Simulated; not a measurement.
# Cd6Tb2, PBE: a self-consistent calculation at fixed positions

Program: an electronic-structure code (development build), plane waves with its own PAW datasets. The cell is strained, with displaced atoms. It was generated, and needn't be a real material.

## Input

Lengths are in Å, energies in eV and positions fractional. Keys for the starting density, mixing and convergence are left out.

```yaml
crystal:
  lattice:
    - [3.617373, 5.403568, -0.048602]
    - [3.568164, -5.372334, 0.044175]
    - [0.003084, 0.041026, -4.96747]
  atoms:
    - { symbol: Cd, position: [0.317917, 0.127782, 0.722968] }
    - { symbol: Cd, position: [0.679873, 0.922871, 0.246816] }
    - { symbol: Cd, position: [0.129917, 0.246557, 0.236982] }
    - { symbol: Cd, position: [0.860189, 0.691767, 0.670936] }
    - { symbol: Cd, position: [0.871479, 0.222061, 0.736955] }
    - { symbol: Cd, position: [0.183817, 0.87836, 0.20627] }
    - { symbol: Tb, position: [0.327353, 0.626987, 0.774427], spin: 6.0 }
    - { symbol: Tb, position: [0.599692, 0.362508, 0.260291], spin: 6.0 }
kpoints:
  mp_grid: { grid: [3, 3, 4], shift: [0.5, 0.5, 0.0] }
magnetization:
  spin_polarized: true
scf:
  occupations: { method: gaussian, width: 0.1343 }
hamiltonian:
  pseudopotentials: { kind: paw }
  xc: pbe
basis:
  ecutwfc: 420
```

## Result

- Free energy: -69414.8700 eV per cell, -8676.8587 eV per atom (its zero depends on the PAW datasets)
- Energy extrapolated to zero smearing: -69414.8199 eV per cell
- Valence electrons: 158
- k-points at the start of the run: 19
- Spin: collinear
- Total spin moment of the cell: about 11.8 μB

Electrons near each atom are the smooth valence density's integral over a sphere (radii in Å: Cd 1.40, Tb 1.40). The spheres may overlap, only waves up to 11 Å⁻¹ are summed, and the values aren't ionic charges. The spin moments are the program's own, from other spheres that don't overlap.

| Atom | Electrons | Spin moment, μB |
|---|---|---|
| Cd 1 | 18.87 | -0.01 |
| Cd 2 | 18.78 | 0.00 |
| Cd 3 | 18.96 | 0.00 |
| Cd 4 | 18.77 | 0.00 |
| Cd 5 | 18.77 | -0.01 |
| Cd 6 | 18.88 | 0.00 |
| Tb 7 | 16.71 | 5.80 |
| Tb 8 | 16.78 | 5.79 |

Long-wave Fourier components of the smooth valence density, as its integral over the cell times exp(-iG·r), in electrons:

| h k l | d, Å | Re | Im |
|---|---|---|---|
| 1 0 0 | 6.003 | 7.36 | -7.68 |
| 0 1 0 | 5.954 | 16.2 | -11.7 |
| 1 -1 0 | 5.387 | 8.86 | -5.38 |
| 0 0 1 | 4.967 | -4.71 | -1.83 |
| 1 0 1 | 3.846 | -1.17 | -3.30 |
| 0 1 -1 | 3.830 | 7.38 | 17.1 |
| 1 0 -1 | 3.808 | -3.41 | -18.8 |
| 0 1 1 | 3.798 | -1.17 | -16.6 |
| 1 -1 1 | 3.683 | -5.58 | -1.13 |
| 1 -1 -1 | 3.621 | -4.30 | 16.5 |
| 1 1 0 | 3.593 | 0.42 | -8.86 |
| 2 -1 0 | 3.224 | -9.10 | 0.73 |
| 1 -2 0 | 3.201 | -8.93 | 6.12 |
| 2 0 0 | 3.001 | -33.3 | 1.65 |

This state isn't known to be the ground state. An open f shell has many self-consistent states, and a run often ends in a higher one.
